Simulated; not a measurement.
# Au2Cl2Fe2O2, a composed functional: a self-consistent calculation at fixed positions

Program: an electronic-structure code (development build), plane waves with its own PAW datasets. The cell is a known structure type with other elements put in, at an estimated volume. It was generated, and needn't be a real material.

## Input

Lengths are in Å, energies in eV and positions fractional. Keys for the starting density, mixing and convergence are left out.

```yaml
crystal:
  lattice:
    - [4.094461, 0.0, 0.0]
    - [0.0, 4.094461, 0.0]
    - [0.0, 0.0, 9.261523]
  atoms:
    - { symbol: Au, position: [0.75, 0.25, 0.5] }
    - { symbol: Au, position: [0.25, 0.75, 0.5] }
    - { symbol: Cl, position: [0.25, 0.25, 0.3442] }
    - { symbol: Cl, position: [0.75, 0.75, 0.6558] }
    - { symbol: Fe, position: [0.25, 0.75, 0.0] }
    - { symbol: Fe, position: [0.75, 0.25, 0.0] }
    - { symbol: O, position: [0.25, 0.25, 0.9256] }
    - { symbol: O, position: [0.75, 0.75, 0.0744] }
kpoints:
  mp_grid: { grid: [5, 5, 2], shift: [0.5, 0.5, 0.0] }
magnetization:
  spin_polarized: false
scf:
  occupations: { method: fermi_dirac }
  lower_state_search: "off"
hamiltonian:
  pseudopotentials: { kind: paw }
  xc:
    exchange: { pbe: { weight: 1.0, kappa: 0.712, mu: 0.2326 } }
    correlation: pbe
basis:
  ecutwfc: 420
```

## Result

- Free energy: -38590.8912 eV per cell, -4823.8614 eV per atom (its zero depends on the PAW datasets)
- Energy extrapolated to zero smearing: -38590.6581 eV per cell
- Valence electrons: 96
- k-points at the start of the run: 12
- Spin: not polarised

Electrons near each atom are the smooth valence density's integral over a sphere (radii in Å: Au 1.40, Cl 1.28, Fe 1.40, O 0.95). The spheres may overlap, only waves up to 11 Å⁻¹ are summed, and the values aren't ionic charges.

| Atom | Electrons |
|---|---|
| Au 1 | 17.92 |
| Au 2 | 17.92 |
| Cl 3 | 6.30 |
| Cl 4 | 6.30 |
| Fe 5 | 15.21 |
| Fe 6 | 15.21 |
| O 7 | 5.47 |
| O 8 | 5.47 |

Long-wave Fourier components of the smooth valence density, as its integral over the cell times exp(-iG·r), in electrons:

| h k l | d, Å | Re | Im |
|---|---|---|---|
| 0 0 1 | 9.261 | -2.16 | 0.00 |
| 0 0 2 | 4.631 | 59.9 | 0.00 |
| 0 1 1 | 3.745 | -2.84 | 0.00 |
| 0 1 -1 | 3.745 | 2.84 | 0.00 |
| 1 0 1 | 3.745 | -2.84 | 0.00 |
| 1 0 -1 | 3.745 | 2.84 | 0.00 |
| 0 0 3 | 3.087 | 7.45 | 0.00 |
| 0 1 2 | 3.067 | 13.8 | 0.00 |
| 0 1 -2 | 3.067 | -13.8 | 0.00 |
| 1 0 2 | 3.067 | 13.8 | 0.00 |
| 1 0 -2 | 3.067 | -13.8 | 0.00 |
| 1 1 0 | 2.895 | 29.8 | 0.00 |
| 1 -1 0 | 2.895 | -29.8 | 0.00 |
| 1 1 1 | 2.763 | -4.12 | 0.00 |

This state isn't known to be the ground state.
